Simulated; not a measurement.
# Cu2SrSb2, r2SCAN: a self-consistent calculation at fixed positions

Program: an electronic-structure code (development build), plane waves with its own PAW datasets. The cell is a known structure type with other elements put in, at an estimated volume. It was generated, and needn't be a real material.

## Input

Lengths are in Å, energies in eV and positions fractional. Keys for the starting density, mixing and convergence are left out.

```yaml
crystal:
  lattice:
    - [2.237751, 3.875894, 0.0]
    - [-2.237751, 3.875894, 0.0]
    - [0.0, 0.0, 7.673995]
  atoms:
    - { symbol: Cu, position: [0.3333, 0.3334, 0.6311] }
    - { symbol: Cu, position: [0.6667, 0.6666, 0.3689] }
    - { symbol: Sr, position: [0.0, 0.0, 0.0] }
    - { symbol: Sb, position: [0.3333, 0.3334, 0.2688] }
    - { symbol: Sb, position: [0.6667, 0.6666, 0.7312] }
kpoints:
  mp_grid: { grid: [5, 5, 3], shift: [0.0, 0.0, 0.0] }
magnetization:
  spin_polarized: false
scf:
  occupations: { method: fermi_dirac }
  lower_state_search: "off"
hamiltonian:
  pseudopotentials: { kind: paw }
  xc: r2scan
basis:
  ecutwfc: 500
```

## Result

- Free energy: -29817.3864 eV per cell, -5963.4773 eV per atom (its zero depends on the PAW datasets)
- Energy extrapolated to zero smearing: -29817.3306 eV per cell
- Valence electrons: 78
- k-points at the start of the run: 24
- Spin: not polarised

Electrons near each atom are the smooth valence density's integral over a sphere (radii in Å: Cu 1.40, Sr 1.40, Sb 1.40). The spheres may overlap, only waves up to 11 Å⁻¹ are summed, and the values aren't ionic charges.

| Atom | Electrons |
|---|---|
| Cu 1 | 18.33 |
| Cu 2 | 18.33 |
| Sr 3 | 8.05 |
| Sb 4 | 13.16 |
| Sb 5 | 13.16 |

Long-wave Fourier components of the smooth valence density, as its integral over the cell times exp(-iG·r), in electrons:

| h k l | d, Å | Re | Im |
|---|---|---|---|
| 0 0 1 | 7.674 | -19.3 | 0.00 |
| 0 1 0 | 3.876 | -20.8 | 0.00 |
| 1 0 0 | 3.876 | -20.7 | 0.00 |
| 1 1 0 | 3.876 | -20.7 | 0.00 |
| 0 0 2 | 3.837 | -17.2 | 0.00 |
| 0 1 1 | 3.460 | 19.5 | 0.00 |
| 0 1 -1 | 3.460 | 14.4 | 0.00 |
| 1 1 1 | 3.460 | 14.3 | 0.00 |
| 1 1 -1 | 3.460 | 19.5 | 0.00 |
| 1 0 1 | 3.460 | 19.5 | 0.00 |
| 1 0 -1 | 3.460 | 14.3 | 0.00 |
| 0 1 2 | 2.727 | -7.60 | 0.00 |
| 0 1 -2 | 2.727 | 33.9 | 0.00 |
| 1 0 2 | 2.727 | -7.62 | 0.00 |

This state isn't known to be the ground state.
